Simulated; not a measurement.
# Fe2, r2SCAN +U: a self-consistent calculation at fixed positions

Program: an electronic-structure code (development build), plane waves with its own PAW datasets. The system is an isolated atom, molecule or cluster in a periodic box.

## Input

Lengths are in Å, energies in eV and positions fractional. Keys for the starting density, mixing and convergence are left out.

```yaml
crystal:
  lattice:
    - [12.149286, 0.0, 0.0]
    - [0.0, 11.658463, 0.0]
    - [0.0, 0.0, 9.846564]
  atoms:
    - { symbol: Fe, position: [0.676498, 0.159095, 0.478109] }
    - { symbol: Fe, position: [0.570297, 0.379579, 0.567807] }
kpoints:
  mp_grid: { grid: [1, 1, 1], shift: [0.0, 0.0, 0.0] }
magnetization:
  spin_polarized: false
scf:
  occupations: { method: fermi_dirac }
  lower_state_search: "off"
hamiltonian:
  pseudopotentials: { kind: paw }
  xc: r2scan
  hubbard:
    projectors: all-electron-ortho-atomic
    sites: [{ species: Fe, l: d, u_eff: 5.86 }]
basis:
  ecutwfc: 500
```

## Result

- Free energy: -8954.4171 eV per cell, -4477.2086 eV per atom (its zero depends on the PAW datasets)
- Energy extrapolated to zero smearing: -8954.3955 eV per cell
- Valence electrons: 32
- k-points at the start of the run: 1
- Spin: not polarised

Electrons near each atom are the smooth valence density's integral over a sphere (radii in Å: Fe 1.40). The spheres may overlap, only waves up to 11 Å⁻¹ are summed, and the values aren't ionic charges.

| Atom | Electrons |
|---|---|
| Fe 1 | 14.64 |
| Fe 2 | 14.64 |

Eigenvalues of the Hubbard occupation matrices (for one spin):

- Fe 1 3d: 0.00 0.05 1.00 1.00 1.00
- Fe 2 3d: 0.00 0.05 1.00 1.00 1.00

Long-wave Fourier components of the smooth valence density, as its integral over the cell times exp(-iG·r), in electrons:

| h k l | d, Å | Re | Im |
|---|---|---|---|
| 1 0 0 | 12.149 | -21.0 | 20.6 |
| 0 1 0 | 11.659 | -2.89 | -23.7 |
| 0 0 1 | 9.847 | -29.1 | 4.23 |
| 1 1 0 | 8.412 | 22.1 | 17.7 |
| 1 -1 0 | 8.412 | -9.49 | -12.4 |
| 1 0 1 | 7.650 | 18.1 | -23.7 |
| 1 0 -1 | 7.650 | 19.7 | -14.4 |
| 0 1 1 | 7.522 | 4.39 | 16.1 |
| 0 1 -1 | 7.522 | -0.62 | 27.3 |
| 1 1 1 | 6.396 | -20.1 | -11.8 |
| 1 1 -1 | 6.396 | -19.8 | -21.2 |
| 1 -1 1 | 6.396 | 15.3 | 14.9 |
| 1 -1 -1 | 6.396 | 3.68 | 6.58 |
| 2 0 0 | 6.075 | 0.46 | -22.6 |

This state isn't known to be the ground state.
